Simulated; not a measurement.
# YV2F8K3, r2SCAN: a self-consistent calculation at fixed positions

Program: an electronic-structure code (development build), plane waves with its own PAW datasets. The cell is a known structure type with other elements put in, at an estimated volume. It was generated, and needn't be a real material.

## Input

Lengths are in Å, energies in eV and positions fractional. Keys for the starting density, mixing and convergence are left out.

```yaml
crystal:
  lattice:
    - [6.053526, 0.0, 0.0]
    - [-3.026763, 5.242511, 0.0]
    - [0.0, 0.0, 7.842786]
  atoms:
    - { symbol: "Y", position: [0.0, 0.0, 0.5] }
    - { symbol: V, position: [0.6667, 0.3333, 0.7485] }
    - { symbol: V, position: [0.3333, 0.6667, 0.2515] }
    - { symbol: F, position: [0.6667, 0.3333, 0.9587] }
    - { symbol: F, position: [0.3333, 0.6667, 0.0413] }
    - { symbol: F, position: [0.3504, 0.1752, 0.6735] }
    - { symbol: F, position: [0.8248, 0.1752, 0.6735] }
    - { symbol: F, position: [0.8248, 0.6496, 0.6735] }
    - { symbol: F, position: [0.1752, 0.3504, 0.3265] }
    - { symbol: F, position: [0.1752, 0.8248, 0.3265] }
    - { symbol: F, position: [0.6496, 0.8248, 0.3265] }
    - { symbol: K, position: [0.6667, 0.3333, 0.2931] }
    - { symbol: K, position: [0.3333, 0.6667, 0.7069] }
    - { symbol: K, position: [0.0, 0.0, 0.0] }
kpoints:
  mp_grid: { grid: [4, 4, 3], shift: [0.0, 0.0, 0.0] }
magnetization:
  spin_polarized: false
scf:
  occupations: { method: methfessel_paxton, width: 0.2841 }
  lower_state_search: "off"
hamiltonian:
  pseudopotentials: { kind: paw }
  xc: r2scan
basis:
  ecutwfc: 500
```

## Result

- Free energy: -20804.0095 eV per cell, -1486.0007 eV per atom (its zero depends on the PAW datasets)
- Energy extrapolated to zero smearing: -20803.9773 eV per cell
- Valence electrons: 120
- k-points at the start of the run: 17
- Spin: not polarised

Electrons near each atom are the smooth valence density's integral over a sphere (radii in Å: Y 1.40, V 1.40, F 0.96, K 1.40). The spheres may overlap, only waves up to 11 Å⁻¹ are summed, and the values aren't ionic charges.

| Atom | Electrons |
|---|---|
| Y 1 | 8.99 |
| V 2 | 14.80 |
| V 3 | 14.80 |
| F 4 | 6.85 |
| F 5 | 6.85 |
| F 6 | 6.83 |
| F 7 | 6.83 |
| F 8 | 6.83 |
| F 9 | 6.83 |
| F 10 | 6.83 |
| F 11 | 6.83 |
| K 12 | 7.85 |
| K 13 | 7.85 |
| K 14 | 7.81 |

Long-wave Fourier components of the smooth valence density, as its integral over the cell times exp(-iG·r), in electrons:

| h k l | d, Å | Re | Im |
|---|---|---|---|
| 0 0 1 | 7.843 | -11.7 | 0.00 |
| 0 1 0 | 5.242 | -5.18 | 0.00 |
| 1 0 0 | 5.242 | -5.18 | 0.00 |
| 1 -1 0 | 5.242 | -5.21 | 0.00 |
| 1 0 1 | 4.358 | -27.4 | 0.00 |
| 1 0 -1 | 4.358 | 13.6 | 0.00 |
| 0 1 1 | 4.358 | 13.6 | 0.00 |
| 0 1 -1 | 4.358 | -27.4 | 0.00 |
| 1 -1 1 | 4.358 | 13.5 | 0.00 |
| 1 -1 -1 | 4.358 | -27.4 | 0.00 |
| 0 0 2 | 3.921 | -27.3 | 0.00 |
| 0 1 2 | 3.140 | 17.2 | 0.00 |
| 0 1 -2 | 3.140 | 16.8 | 0.00 |
| 1 0 2 | 3.140 | 16.8 | 0.00 |

This state isn't known to be the ground state.
